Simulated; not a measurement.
# B2Ru3Re, r2SCAN: a self-consistent calculation at fixed positions

Program: an electronic-structure code (development build), plane waves with its own PAW datasets. The cell is a known structure type with other elements put in, at an estimated volume. It was generated, and needn't be a real material.

## Input

Lengths are in Å, energies in eV and positions fractional. Keys for the starting density, mixing and convergence are left out.

```yaml
crystal:
  lattice:
    - [5.19884114, 0.0, 0.0]
    - [-2.59942057, 4.5023311, 0.0]
    - [0.0, 0.0, 2.81447339]
  atoms:
    - { symbol: B, position: [0.3333, 0.6667, 0.0] }
    - { symbol: B, position: [0.6666, 0.3333, 0.0] }
    - { symbol: Ru, position: [0.5, 0.0, 0.5] }
    - { symbol: Ru, position: [0.5, 0.5, 0.5] }
    - { symbol: Ru, position: [0.0, 0.5, 0.5] }
    - { symbol: Re, position: [0.0, 0.0, 0.0] }
kpoints:
  mp_grid: { grid: [4, 4, 6], shift: [0.0, 0.0, 0.5] }
magnetization:
  spin_polarized: false
scf:
  occupations: { method: fermi_dirac }
  lower_state_search: "off"
hamiltonian:
  pseudopotentials: { kind: paw }
  xc: r2scan
basis:
  ecutwfc: 500
```

## Result

- Free energy: -28864.7020 eV per cell, -4810.7837 eV per atom (its zero depends on the PAW datasets)
- Energy extrapolated to zero smearing: -28864.6526 eV per cell
- Valence electrons: 69
- k-points at the start of the run: 21
- Spin: not polarised

Electrons near each atom are the smooth valence density's integral over a sphere (radii in Å: B 1.15, Ru 1.40, Re 1.40). The spheres may overlap, only waves up to 11 Å⁻¹ are summed, and the values aren't ionic charges.

| Atom | Electrons |
|---|---|
| B 1 | 3.75 |
| B 2 | 3.75 |
| Ru 3 | 16.07 |
| Ru 4 | 16.07 |
| Ru 5 | 16.07 |
| Re 6 | 13.36 |

Long-wave Fourier components of the smooth valence density, as its integral over the cell times exp(-iG·r), in electrons:

| h k l | d, Å | Re | Im |
|---|---|---|---|
| 0 1 0 | 4.502 | -3.48 | 0.00 |
| 1 0 0 | 4.502 | -3.48 | 0.00 |
| 1 -1 0 | 4.502 | -3.48 | 0.00 |
| 0 0 1 | 2.814 | -17.2 | 0.00 |
| 1 1 0 | 2.599 | 0.66 | 0.00 |
| 1 -2 0 | 2.599 | 0.66 | 0.00 |
| 2 -1 0 | 2.599 | 0.66 | 0.00 |
| 0 1 1 | 2.386 | 12.6 | 0.00 |
| 0 1 -1 | 2.386 | 12.6 | 0.00 |
| 1 0 1 | 2.386 | 12.6 | 0.00 |
| 1 0 -1 | 2.386 | 12.6 | 0.00 |
| 1 -1 1 | 2.386 | 12.6 | 0.00 |
| 1 -1 -1 | 2.386 | 12.6 | 0.00 |
| 0 2 0 | 2.251 | 25.6 | 0.00 |

This state isn't known to be the ground state.
